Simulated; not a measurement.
# Ba3As4Li4, a composed functional: a self-consistent calculation at fixed positions

Program: an electronic-structure code (development build), plane waves with its own PAW datasets. The cell is strained, with displaced atoms. It was generated, and needn't be a real material.

## Input

Lengths are in Å, energies in eV and positions fractional. Keys for the starting density, mixing and convergence are left out.

```yaml
crystal:
  lattice:
    - [0.020299, 7.080357, -0.076341]
    - [4.605541, 0.013309, -0.022439]
    - [2.350235, 3.63007, -7.658769]
  atoms:
    - { symbol: Ba, position: [0.01762, 0.033962, 0.005827] }
    - { symbol: Ba, position: [0.624782, 0.125633, 0.763494] }
    - { symbol: Ba, position: [0.397866, 0.844194, 0.2785] }
    - { symbol: As, position: [0.665077, 0.523459, 0.002111] }
    - { symbol: As, position: [0.320663, 0.497465, 0.00275] }
    - { symbol: As, position: [0.222961, 0.204222, 0.551516] }
    - { symbol: As, position: [0.774785, 0.743598, 0.424897] }
    - { symbol: Li, position: [0.637052, 0.313218, 0.378237] }
    - { symbol: Li, position: [0.011427, 0.289537, 0.37045] }
    - { symbol: Li, position: [0.37059, 0.687298, 0.637297] }
    - { symbol: Li, position: [0.962483, 0.688979, 0.644145] }
kpoints:
  mp_grid: { grid: [3, 4, 3], shift: [0.0, 0.0, 0.5] }
magnetization:
  spin_polarized: false
scf:
  occupations: { method: cold, width: 0.2544 }
  lower_state_search: "off"
hamiltonian:
  pseudopotentials: { kind: paw }
  xc:
    exchange: { pbe: { weight: 1.0, kappa: 0.493, mu: 0.1671 } }
    correlation: pbesol
basis:
  ecutwfc: 420
```

## Result

- Free energy: -37854.1555 eV per cell, -3441.2869 eV per atom (its zero depends on the PAW datasets)
- Energy extrapolated to zero smearing: -37854.1669 eV per cell
- Valence electrons: 102
- k-points at the start of the run: 19
- Spin: not polarised

Electrons near each atom are the smooth valence density's integral over a sphere (radii in Å: Ba 1.40, As 1.40, Li 1.40). The spheres may overlap, only waves up to 11 Å⁻¹ are summed, and the values aren't ionic charges.

| Atom | Electrons |
|---|---|
| Ba 1 | 7.41 |
| Ba 2 | 7.47 |
| Ba 3 | 7.46 |
| As 4 | 14.18 |
| As 5 | 14.17 |
| As 6 | 14.13 |
| As 7 | 14.13 |
| Li 8 | 2.86 |
| Li 9 | 2.75 |
| Li 10 | 2.75 |
| Li 11 | 2.70 |

Long-wave Fourier components of the smooth valence density, as its integral over the cell times exp(-iG·r), in electrons:

| h k l | d, Å | Re | Im |
|---|---|---|---|
| 0 0 1 | 7.608 | 2.34 | -2.22 |
| 1 0 1 | 6.472 | -7.03 | 0.43 |
| 1 0 0 | 6.366 | -10.7 | -0.06 |
| 0 1 1 | 4.420 | -7.83 | 1.84 |
| 0 1 0 | 4.396 | -11.6 | 1.50 |
| 1 0 2 | 4.166 | -14.9 | -5.95 |
| 1 0 -1 | 4.081 | -13.9 | -0.04 |
| 1 1 1 | 3.870 | 23.4 | 4.66 |
| 1 -1 0 | 3.850 | 28.5 | -0.12 |
| 0 0 2 | 3.804 | 33.8 | 4.01 |
| 2 0 1 | 3.539 | 16.4 | -2.66 |
| 1 1 2 | 3.478 | -2.75 | -8.00 |
| 1 -1 1 | 3.441 | -0.74 | 2.60 |
| 1 -1 -1 | 3.430 | -3.34 | 6.64 |

This state isn't known to be the ground state.
